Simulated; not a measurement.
# B2Fe2Na, PBE: a self-consistent calculation at fixed positions

Program: an electronic-structure code (development build), plane waves with its own PAW datasets. The cell is a known structure type with other elements put in, at an estimated volume. It was generated, and needn't be a real material.

## Input

Lengths are in Å, energies in eV and positions fractional. Keys for the starting density, mixing and convergence are left out.

```yaml
crystal:
  lattice:
    - [0.0, 3.464065, 0.0]
    - [3.464065, 0.0, 0.0]
    - [1.732033, 1.732033, -4.625488]
  atoms:
    - { symbol: B, position: [0.378, 0.378, 0.244] }
    - { symbol: B, position: [0.622, 0.622, 0.756] }
    - { symbol: Fe, position: [0.75, 0.25, 0.5] }
    - { symbol: Fe, position: [0.25, 0.75, 0.5] }
    - { symbol: Na, position: [0.0, 0.0, 0.0] }
kpoints:
  mp_grid: { grid: [6, 6, 4], shift: [0.5, 0.5, 0.5] }
magnetization:
  spin_polarized: false
scf:
  occupations: { method: fermi_dirac }
  lower_state_search: "off"
hamiltonian:
  pseudopotentials: { kind: paw }
  xc: pbe
basis:
  ecutwfc: 420
```

## Result

- Free energy: -10757.8821 eV per cell, -2151.5764 eV per atom (its zero depends on the PAW datasets)
- Energy extrapolated to zero smearing: -10757.7835 eV per cell
- Valence electrons: 47
- k-points at the start of the run: 42
- Spin: not polarised

Electrons near each atom are the smooth valence density's integral over a sphere (radii in Å: B 1.15, Fe 1.40, Na 1.40). The spheres may overlap, only waves up to 11 Å⁻¹ are summed, and the values aren't ionic charges.

| Atom | Electrons |
|---|---|
| B 1 | 2.84 |
| B 2 | 2.84 |
| Fe 3 | 16.32 |
| Fe 4 | 16.32 |
| Na 5 | 8.60 |

Long-wave Fourier components of the smooth valence density, as its integral over the cell times exp(-iG·r), in electrons:

| h k l | d, Å | Re | Im |
|---|---|---|---|
| 0 0 1 | 4.625 | -19.5 | 0.00 |
| 0 1 1 | 3.244 | 4.70 | 0.00 |
| 1 0 0 | 3.244 | 4.70 | 0.00 |
| 1 0 1 | 3.244 | 4.70 | 0.00 |
| 0 1 0 | 3.244 | 4.70 | 0.00 |
| 1 1 1 | 2.450 | -12.1 | 0.00 |
| 1 -1 0 | 2.450 | -12.1 | 0.00 |
| 0 0 2 | 2.313 | 23.3 | 0.00 |
| 0 1 2 | 2.303 | 6.98 | 0.00 |
| 0 1 -1 | 2.303 | 6.98 | 0.00 |
| 1 0 2 | 2.303 | 6.98 | 0.00 |
| 1 0 -1 | 2.303 | 6.98 | 0.00 |
| 1 1 2 | 2.165 | 23.6 | 0.00 |
| 1 -1 -1 | 2.165 | 23.6 | 0.00 |

This state isn't known to be the ground state.
